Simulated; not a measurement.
# Hf2ZnSb4, r2SCAN: a self-consistent calculation at fixed positions

Program: an electronic-structure code (development build), plane waves with its own PAW datasets. The cell is a known structure type with other elements put in, then strained and with its atoms displaced. It was generated, and needn't be a real material.

## Input

Lengths are in Å, energies in eV and positions fractional. Keys for the starting density, mixing and convergence are left out.

```yaml
crystal:
  lattice:
    - [-0.061669, 5.888156, 0.050999]
    - [5.813247, -0.061669, 0.023256]
    - [2.852105, 2.861305, -5.830023]
  atoms:
    - { symbol: Hf, position: [0.499806, 0.515317, 0.009434] }
    - { symbol: Zn, position: [0.993521, 0.007754, 0.017362] }
    - { symbol: Hf, position: [0.766588, 0.24051, 0.506985] }
    - { symbol: Sb, position: [0.350208, 0.348976, 0.751127] }
    - { symbol: Sb, position: [0.615869, 0.094586, 0.25834] }
    - { symbol: Sb, position: [0.868788, 0.88077, 0.753791] }
    - { symbol: Sb, position: [0.135778, 0.625508, 0.226673] }
kpoints:
  mp_grid: { grid: [4, 4, 3], shift: [0.0, 0.0, 0.5] }
magnetization:
  spin_polarized: false
scf:
  occupations: { method: fermi_dirac }
  lower_state_search: "off"
hamiltonian:
  pseudopotentials: { kind: paw }
  xc: r2scan
basis:
  ecutwfc: 500
```

## Result

- Free energy: -60783.0345 eV per cell, -8683.2906 eV per atom (its zero depends on the PAW datasets)
- Energy extrapolated to zero smearing: -60782.9423 eV per cell
- Valence electrons: 124
- k-points at the start of the run: 26
- Spin: not polarised

Electrons near each atom are the smooth valence density's integral over a sphere (radii in Å: Hf 1.40, Zn 1.40, Sb 1.40). The spheres may overlap, only waves up to 11 Å⁻¹ are summed, and the values aren't ionic charges.

| Atom | Electrons |
|---|---|
| Hf 1 | 24.35 |
| Zn 2 | 11.64 |
| Hf 3 | 24.34 |
| Sb 4 | 13.35 |
| Sb 5 | 13.39 |
| Sb 6 | 13.61 |
| Sb 7 | 13.60 |

Long-wave Fourier components of the smooth valence density, as its integral over the cell times exp(-iG·r), in electrons:

| h k l | d, Å | Re | Im |
|---|---|---|---|
| 0 0 1 | 5.866 | 12.2 | -1.36 |
| 1 0 0 | 5.299 | -9.56 | 20.7 |
| 0 1 0 | 5.225 | -7.02 | -20.4 |
| 1 0 1 | 5.225 | -13.4 | -20.8 |
| 0 1 1 | 5.191 | -10.3 | 26.1 |
| 1 -1 0 | 4.180 | 9.97 | 9.26 |
| 1 1 1 | 4.093 | 9.74 | -2.68 |
| 1 -1 -1 | 3.415 | 44.0 | -36.7 |
| 1 -1 1 | 3.394 | 46.6 | 35.9 |
| 1 1 0 | 3.385 | 41.3 | 35.8 |
| 1 1 2 | 3.328 | 51.1 | -46.4 |
| 1 0 -1 | 3.284 | -9.23 | -21.2 |
| 0 1 -1 | 3.257 | -15.3 | 20.5 |
| 0 1 2 | 3.232 | -10.4 | -13.6 |

This state isn't known to be the ground state.
